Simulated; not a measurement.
# O8KRu4, r2SCAN: a self-consistent calculation at fixed positions

Program: an electronic-structure code (development build), plane waves with its own PAW datasets. The cell matches entry 1528205 of the Crystallography Open Database, at 1.018 times its volume per atom.

## Input

Lengths are in Å, energies in eV and positions fractional. Keys for the starting density, mixing and convergence are left out.

```yaml
crystal:
  lattice:
    - [0.0, 0.0, 3.145507]
    - [4.971752, -4.971752, 1.572754]
    - [4.971752, 4.971752, -1.572754]
  atoms:
    - { symbol: O, position: [0.1578, 0.388, 0.7036] }
    - { symbol: O, position: [0.5458, 0.2964, 0.388] }
    - { symbol: O, position: [0.8422, 0.612, 0.2964] }
    - { symbol: O, position: [0.4542, 0.7036, 0.612] }
    - { symbol: K, position: [0.5, 0.0, 0.0] }
    - { symbol: Ru, position: [0.1677, 0.1825, 0.5179] }
    - { symbol: Ru, position: [0.3502, 0.4821, 0.1825] }
    - { symbol: Ru, position: [0.8323, 0.8175, 0.4821] }
    - { symbol: Ru, position: [0.6498, 0.5179, 0.8175] }
    - { symbol: O, position: [0.1985, 0.9493, 0.3463] }
    - { symbol: O, position: [0.1478, 0.6537, 0.9493] }
    - { symbol: O, position: [0.8015, 0.0507, 0.6537] }
    - { symbol: O, position: [0.8522, 0.3463, 0.0507] }
kpoints:
  mp_grid: { grid: [6, 3, 3], shift: [0.5, 0.0, 0.0] }
magnetization:
  spin_polarized: false
scf:
  occupations: { method: fermi_dirac }
  lower_state_search: "off"
hamiltonian:
  pseudopotentials: { kind: paw }
  xc: r2scan
basis:
  ecutwfc: 500
```

## Result

- Free energy: -29649.2424 eV per cell, -2280.7110 eV per atom (its zero depends on the PAW datasets)
- Energy extrapolated to zero smearing: -29649.1349 eV per cell
- Valence electrons: 121
- k-points at the start of the run: 27
- Spin: not polarised

Electrons near each atom are the smooth valence density's integral over a sphere (radii in Å: O 0.95, K 1.40, Ru 1.40). The spheres may overlap, only waves up to 11 Å⁻¹ are summed, and the values aren't ionic charges.

| Atom | Electrons |
|---|---|
| O 1 | 5.75 |
| O 2 | 5.75 |
| O 3 | 5.75 |
| O 4 | 5.75 |
| K 5 | 7.83 |
| Ru 6 | 15.63 |
| Ru 7 | 15.63 |
| Ru 8 | 15.63 |
| Ru 9 | 15.63 |
| O 10 | 5.71 |
| O 11 | 5.71 |
| O 12 | 5.71 |
| O 13 | 5.71 |

Long-wave Fourier components of the smooth valence density, as its integral over the cell times exp(-iG·r), in electrons:

| h k l | d, Å | Re | Im |
|---|---|---|---|
| 0 1 0 | 7.031 | -16.4 | 0.00 |
| 0 0 1 | 7.031 | -16.4 | 0.00 |
| 0 1 1 | 4.972 | -21.1 | 0.00 |
| 0 1 -1 | 4.972 | -21.1 | 0.00 |
| 0 2 0 | 3.516 | 10.3 | 0.00 |
| 0 0 2 | 3.516 | 10.3 | 0.00 |
| 0 2 1 | 3.144 | 31.7 | 0.00 |
| 0 2 -1 | 3.144 | 16.7 | 0.00 |
| 0 1 2 | 3.144 | 16.7 | 0.00 |
| 0 1 -2 | 3.144 | 31.7 | 0.00 |
| 1 0 0 | 2.999 | -2.25 | 0.00 |
| 1 0 -1 | 2.999 | -2.25 | 0.00 |
| 1 1 0 | 2.999 | -2.25 | 0.00 |
| 1 1 -1 | 2.999 | -2.25 | 0.00 |

This state isn't known to be the ground state.
